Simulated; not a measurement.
# Be6B3, a composed functional: a self-consistent calculation at fixed positions

Program: an electronic-structure code (development build), plane waves with its own PAW datasets. The cell is a slab in vacuum. It was generated, and needn't be a real material.

## Input

Lengths are in Å, energies in eV and positions fractional. Keys for the starting density, mixing and convergence are left out.

```yaml
crystal:
  lattice:
    - [3.286732, 0.0, 0.0]
    - [1.589124, -2.924018, 0.0]
    - [0.0, 0.0, 18.025087]
  atoms:
    - { symbol: Be, position: [0.55722, 0.495068, 0.125188] }
    - { symbol: Be, position: [0.925036, 0.745849, 0.26228] }
    - { symbol: Be, position: [0.232355, 0.119207, 0.40734] }
    - { symbol: Be, position: [0.895206, 0.782749, 0.031601] }
    - { symbol: Be, position: [0.242681, 0.07204, 0.182486] }
    - { symbol: Be, position: [0.52585, 0.452834, 0.346889] }
    - { symbol: B, position: [0.210124, 0.130205, 0.073511] }
    - { symbol: B, position: [0.552974, 0.493883, 0.226918] }
    - { symbol: B, position: [0.850795, 0.767706, 0.373697] }
kpoints:
  mp_grid: { grid: [6, 6, 1], shift: [0.0, 0.0, 0.0] }
magnetization:
  spin_polarized: false
scf:
  occupations: { method: gaussian, width: 0.0792 }
  lower_state_search: "off"
hamiltonian:
  pseudopotentials: { kind: paw }
  xc:
    exchange: { pbe: { weight: 1.0, kappa: 0.953, mu: 0.1104 } }
    correlation: pbe
basis:
  ecutwfc: 420
```

## Result

- Free energy: -987.7383 eV per cell, -109.7487 eV per atom (its zero depends on the PAW datasets)
- Energy extrapolated to zero smearing: -987.7297 eV per cell
- Valence electrons: 21
- k-points at the start of the run: 20
- Spin: not polarised

Electrons near each atom are the smooth valence density's integral over a sphere (radii in Å: Be 1.31, B 1.15). The spheres may overlap, only waves up to 11 Å⁻¹ are summed, and the values aren't ionic charges.

| Atom | Electrons |
|---|---|
| Be 1 | 2.40 |
| Be 2 | 2.35 |
| Be 3 | 2.07 |
| Be 4 | 1.72 |
| Be 5 | 2.49 |
| Be 6 | 2.48 |
| B 7 | 2.76 |
| B 8 | 2.99 |
| B 9 | 2.95 |

Long-wave Fourier components of the smooth valence density, as its integral over the cell times exp(-iG·r), in electrons:

| h k l | d, Å | Re | Im |
|---|---|---|---|
| 0 0 1 | 18.025 | 2.18 | -14.4 |
| 0 0 2 | 9.012 | -2.28 | -0.46 |
| 0 0 3 | 6.008 | 2.03 | -3.79 |
| 0 0 4 | 4.506 | -2.19 | -0.96 |
| 0 0 5 | 3.605 | 2.29 | -1.02 |
| 0 0 6 | 3.004 | -2.00 | -3.74 |
| 0 1 0 | 2.924 | -0.52 | 0.60 |
| 1 0 0 | 2.888 | -0.38 | -0.04 |
| 0 1 1 | 2.886 | 1.16 | -0.29 |
| 0 1 -1 | 2.886 | -0.14 | -2.28 |
| 1 0 1 | 2.851 | 0.12 | -0.74 |
| 1 0 -1 | 2.851 | -0.56 | -2.20 |
| 1 1 0 | 2.842 | -0.30 | -0.79 |
| 1 1 1 | 2.808 | -0.14 | -1.82 |

This state isn't known to be the ground state.
